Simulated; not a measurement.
# Al2LaYb2, PBE: a self-consistent calculation at fixed positions

Program: an electronic-structure code (development build), plane waves with its own PAW datasets. The cell is a known structure type with other elements put in, at an estimated volume. It was generated, and needn't be a real material.

## Input

Lengths are in Å, energies in eV and positions fractional. Keys for the starting density, mixing and convergence are left out.

```yaml
crystal:
  lattice:
    - [0.0, 4.621378, 0.0]
    - [4.621378, 0.0, 0.0]
    - [2.310689, 2.310689, -5.930158]
  atoms:
    - { symbol: Al, position: [0.75, 0.25, 0.5] }
    - { symbol: Al, position: [0.25, 0.75, 0.5] }
    - { symbol: La, position: [0.0, 0.0, 0.0] }
    - { symbol: Yb, position: [0.378, 0.378, 0.244] }
    - { symbol: Yb, position: [0.622, 0.622, 0.756] }
kpoints:
  mp_grid: { grid: [4, 4, 3], shift: [0.5, 0.5, 0.5] }
magnetization:
  spin_polarized: false
scf:
  occupations: { method: gaussian, width: 0.0323 }
  lower_state_search: "off"
hamiltonian:
  pseudopotentials: { kind: paw }
  xc: pbe
basis:
  ecutwfc: 420
```

## Result

- Free energy: -34914.0510 eV per cell, -6982.8102 eV per atom (its zero depends on the PAW datasets)
- Energy extrapolated to zero smearing: -34914.0439 eV per cell
- Valence electrons: 65
- k-points at the start of the run: 16
- Spin: not polarised

Electrons near each atom are the smooth valence density's integral over a sphere (radii in Å: Al 1.40, La 1.40, Yb 1.40). The spheres may overlap, only waves up to 11 Å⁻¹ are summed, and the values aren't ionic charges.

| Atom | Electrons |
|---|---|
| Al 1 | 2.12 |
| Al 2 | 2.12 |
| La 3 | 8.18 |
| Yb 4 | 22.28 |
| Yb 5 | 22.28 |

Long-wave Fourier components of the smooth valence density, as its integral over the cell times exp(-iG·r), in electrons:

| h k l | d, Å | Re | Im |
|---|---|---|---|
| 0 0 1 | 5.930 | 5.65 | 0.00 |
| 0 1 0 | 4.306 | -21.6 | 0.00 |
| 0 1 1 | 4.306 | -21.6 | 0.00 |
| 1 0 0 | 4.306 | -21.6 | 0.00 |
| 1 0 1 | 4.306 | -21.6 | 0.00 |
| 1 1 1 | 3.268 | 37.4 | 0.00 |
| 1 -1 0 | 3.268 | 37.5 | 0.00 |
| 0 1 2 | 3.004 | 25.8 | 0.00 |
| 0 1 -1 | 3.004 | 25.8 | 0.00 |
| 1 0 2 | 3.004 | 25.8 | 0.00 |
| 1 0 -1 | 3.004 | 25.8 | 0.00 |
| 0 0 2 | 2.965 | -27.8 | 0.00 |
| 1 1 0 | 2.862 | 5.53 | 0.00 |
| 1 1 2 | 2.862 | 5.52 | 0.00 |

This state isn't known to be the ground state.
